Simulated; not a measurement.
# Ca2C2O6, r2SCAN: a self-consistent calculation at fixed positions

Program: an electronic-structure code (development build), plane waves with its own PAW datasets. The cell is strained, with displaced atoms. It was generated, and needn't be a real material. It carries a charge of -1 e.

## Input

Lengths are in Å, energies in eV and positions fractional. Keys for the starting density, mixing and convergence are left out.

```yaml
crystal:
  lattice:
    - [2.549317, 4.398234, 0.072113]
    - [-2.285969, 4.24619, -0.019831]
    - [0.018322, -2.846638, 5.56866]
  atoms:
    - { symbol: Ca, position: [0.001109, 0.999863, 0.995548], spin: 0.1 }
    - { symbol: Ca, position: [0.505031, 0.493258, 0.495246], spin: 0.1 }
    - { symbol: C, position: [0.239699, 0.255087, 0.747883], spin: 0.1 }
    - { symbol: C, position: [0.754658, 0.749107, 0.250969], spin: 0.1 }
    - { symbol: O, position: [0.516524, 0.981045, 0.749709], spin: 0.1 }
    - { symbol: O, position: [0.237001, 0.527222, 0.753744], spin: 0.1 }
    - { symbol: O, position: [0.992689, 0.251193, 0.749636], spin: 0.1 }
    - { symbol: O, position: [0.486067, 0.003451, 0.241889], spin: 0.1 }
    - { symbol: O, position: [0.742133, 0.49975, 0.257478], spin: 0.1 }
    - { symbol: O, position: [0.012856, 0.743673, 0.250686], spin: 0.1 }
kpoints:
  mp_grid: { grid: [4, 5, 3], shift: [0.5, 0.0, 0.0] }
magnetization:
  spin_polarized: true
scf:
  occupations: { method: fermi_dirac, width: 0.0355 }
hamiltonian:
  pseudopotentials: { kind: paw }
  xc: r2scan
basis:
  ecutwfc: 500
total_charge: -1.0
```

## Result

- Free energy: -7555.8806 eV per cell, -755.5881 eV per atom (its zero depends on the PAW datasets)
- Energy extrapolated to zero smearing: -7555.8762 eV per cell
- Valence electrons: 65
- k-points at the start of the run: 30
- Spin: collinear
- Total spin moment of the cell: about 1.0 μB

Electrons near each atom are the smooth valence density's integral over a sphere (radii in Å: Ca 1.40, C 1.06, O 0.95). The spheres may overlap, only waves up to 11 Å⁻¹ are summed, and the values aren't ionic charges. The spin moments are the program's own, from other spheres that don't overlap.

| Atom | Electrons | Spin moment, μB |
|---|---|---|
| Ca 1 | 8.74 | 0.04 |
| Ca 2 | 8.71 | 0.04 |
| C 3 | 5.95 | 0.15 |
| C 4 | 6.19 | 0.09 |
| O 5 | 5.99 | 0.02 |
| O 6 | 6.06 | 0.02 |
| O 7 | 6.07 | 0.02 |
| O 8 | 6.08 | 0.01 |
| O 9 | 6.11 | 0.01 |
| O 10 | 6.02 | 0.01 |

Long-wave Fourier components of the smooth valence density, as the integral over the cell of the density times exp(-iG·r), in electrons:

| h k l | d, Å | Re | Im |
|---|---|---|---|
| 0 0 1 | 5.583 | 0.04 | 0.07 |
| 1 0 0 | 4.229 | 0.44 | 0.06 |
| 1 1 -1 | 4.169 | -0.11 | 0.11 |
| 0 1 0 | 3.963 | -0.27 | 1.07 |
| 1 1 0 | 3.853 | -0.72 | -0.43 |
| 1 0 -1 | 3.785 | -0.48 | -1.77 |
| 0 1 -1 | 3.727 | 0.18 | -0.22 |
| 1 0 1 | 3.069 | 23.1 | 0.49 |
| 1 1 -2 | 2.990 | 23.1 | -0.79 |
| 0 1 1 | 2.893 | 22.5 | 0.71 |
| 0 0 2 | 2.791 | -19.0 | 0.76 |
| 1 1 1 | 2.660 | -0.25 | 0.32 |
| 0 1 -2 | 2.630 | 0.41 | -0.24 |
| 1 0 -2 | 2.600 | -0.03 | -0.23 |

This state isn't known to be the ground state.
